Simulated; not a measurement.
# Ni5Yb, r2SCAN +U: a self-consistent calculation at fixed positions

Program: an electronic-structure code (development build), plane waves with its own PAW datasets. The cell is a known structure type with other elements put in, then strained and with its atoms displaced. It was generated, and needn't be a real material.

## Input

Lengths are in Å, energies in eV and positions fractional. Keys for the starting density, mixing and convergence are left out.

```yaml
crystal:
  lattice:
    - [2.364717, 4.173153, -0.020703]
    - [-2.403979, 4.19582, -0.000758]
    - [-0.016054, -0.009973, 3.848583]
  atoms:
    - { symbol: Ni, position: [0.456887, 0.560493, 0.486099] }
    - { symbol: Ni, position: [0.457092, 0.077629, 0.534196] }
    - { symbol: Ni, position: [0.939798, 0.561979, 0.47981] }
    - { symbol: Yb, position: [0.975255, 0.992877, 0.08384] }
    - { symbol: Ni, position: [0.343201, 0.308061, 0.998686] }
    - { symbol: Ni, position: [0.735286, 0.606354, 0.035737] }
kpoints:
  mp_grid: { grid: [4, 4, 5], shift: [0.5, 0.5, 0.0] }
magnetization:
  spin_polarized: false
scf:
  occupations: { method: cold, width: 0.0171 }
hamiltonian:
  pseudopotentials: { kind: paw }
  xc: r2scan
  hubbard:
    projectors: all-electron-ortho-atomic
    sites:
      - { species: Ni, l: d, u_eff: 4.06 }
      - { species: Yb, l: f, u_eff: 2.17 }
basis:
  ecutwfc: 500
```

## Result

- Free energy: -43021.1596 eV per cell, -7170.1933 eV per atom (its zero depends on the PAW datasets)
- Energy extrapolated to zero smearing: -43021.1596 eV per cell
- Valence electrons: 114
- k-points at the start of the run: 40
- Spin: not polarised

Electrons near each atom are the smooth valence density's integral over a sphere (radii in Å: Ni 1.38, Yb 1.40). The spheres may overlap, only waves up to 11 Å⁻¹ are summed, and the values aren't ionic charges.

| Atom | Electrons |
|---|---|
| Ni 1 | 18.03 |
| Ni 2 | 18.20 |
| Ni 3 | 18.53 |
| Yb 4 | 22.28 |
| Ni 5 | 18.25 |
| Ni 6 | 18.43 |

Eigenvalues of the Hubbard occupation matrices (for one spin):

- Ni 1 3d: 0.83 0.89 0.91 0.93 0.95
- Ni 2 3d: 0.81 0.90 0.91 0.93 0.94
- Ni 3 3d: 0.77 0.92 0.92 0.93 0.95
- Yb 4 4f: 0.95 0.97 0.98 0.98 0.99 0.99 0.99
- Ni 5 3d: 0.80 0.90 0.92 0.93 0.94
- Ni 6 3d: 0.77 0.92 0.93 0.94 0.95

Long-wave Fourier components of the smooth valence density, as its integral over the cell times exp(-iG·r), in electrons:

| h k l | d, Å | Re | Im |
|---|---|---|---|
| 1 1 0 | 4.184 | -13.8 | 5.31 |
| 0 1 0 | 4.160 | -13.5 | 0.37 |
| 1 0 0 | 4.126 | -6.44 | 2.93 |
| 0 0 1 | 3.848 | 1.20 | -12.7 |
| 1 1 -1 | 2.840 | 13.1 | 9.71 |
| 0 1 1 | 2.832 | 16.5 | -8.18 |
| 1 0 -1 | 2.828 | 12.7 | 17.0 |
| 1 1 1 | 2.825 | 9.64 | -7.37 |
| 0 1 -1 | 2.818 | 7.08 | -7.07 |
| 1 0 1 | 2.801 | 23.3 | -4.75 |
| 1 2 0 | 2.418 | 28.1 | 19.3 |
| 2 1 0 | 2.398 | 24.7 | -5.96 |
| 1 -1 0 | 2.384 | 26.1 | -19.1 |
| 2 2 0 | 2.092 | 34.9 | -2.71 |

This state isn't known to be the ground state.
